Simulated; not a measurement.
# CCl3H, PBE: a self-consistent calculation at fixed positions

Program: an electronic-structure code (development build), plane waves with its own PAW datasets. The system is an isolated atom, molecule or cluster in a periodic box.

## Input

Lengths are in Å, energies in eV and positions fractional. Keys for the starting density, mixing and convergence are left out.

```yaml
crystal:
  lattice:
    - [11.587766, 0.0, 0.0]
    - [0.0, 11.754713, 0.0]
    - [0.0, 0.0, 11.087026]
  atoms:
    - { symbol: C, position: [0.468721612, 0.503923187, 0.487321122] }
    - { symbol: Cl, position: [0.479231344, 0.386817208, 0.589887767] }
    - { symbol: Cl, position: [0.60760985, 0.547311185, 0.446602025] }
    - { symbol: H, position: [0.428491903, 0.473063342, 0.410112233] }
    - { symbol: Cl, position: [0.39239015, 0.613182792, 0.554236105] }
kpoints:
  mp_grid: { grid: [1, 1, 1], shift: [0.0, 0.0, 0.0] }
magnetization:
  spin_polarized: false
scf:
  occupations: { method: fermi_dirac }
  lower_state_search: "off"
hamiltonian:
  pseudopotentials: { kind: paw }
  xc: pbe
basis:
  ecutwfc: 420
```

## Result

- Free energy: -3506.2014 eV per cell, -701.2403 eV per atom (its zero depends on the PAW datasets)
- Energy extrapolated to zero smearing: -3506.2014 eV per cell
- Valence electrons: 26
- k-points at the start of the run: 1
- Spin: not polarised

Electrons near each atom are the smooth valence density's integral over a sphere (radii in Å: C 1.06, Cl 1.28, H 0.66). The spheres may overlap, only waves up to 11 Å⁻¹ are summed, and the values aren't ionic charges.

| Atom | Electrons |
|---|---|
| C 1 | 4.40 |
| Cl 2 | 6.32 |
| Cl 3 | 6.37 |
| H 4 | 0.94 |
| Cl 5 | 6.39 |

Long-wave Fourier components of the smooth valence density, as its integral over the cell times exp(-iG·r), in electrons:

| h k l | d, Å | Re | Im |
|---|---|---|---|
| 0 1 0 | 11.755 | -21.3 | 1.89 |
| 1 0 0 | 11.588 | -21.6 | -1.97 |
| 0 0 1 | 11.087 | -22.7 | 2.85 |
| 1 1 0 | 8.252 | 18.5 | 0.35 |
| 1 -1 0 | 8.252 | 16.8 | 1.45 |
| 0 1 1 | 8.065 | 20.1 | -3.60 |
| 0 1 -1 | 8.065 | 17.3 | -0.60 |
| 1 0 1 | 8.011 | 21.7 | -1.00 |
| 1 0 -1 | 8.011 | 16.0 | 4.39 |
| 1 1 1 | 6.620 | -20.0 | 2.51 |
| 1 1 -1 | 6.620 | -12.6 | -2.30 |
| 1 -1 1 | 6.620 | -15.5 | -1.04 |
| 1 -1 -1 | 6.620 | -13.9 | -2.24 |
| 0 2 0 | 5.877 | 10.7 | -3.12 |

This state isn't known to be the ground state.
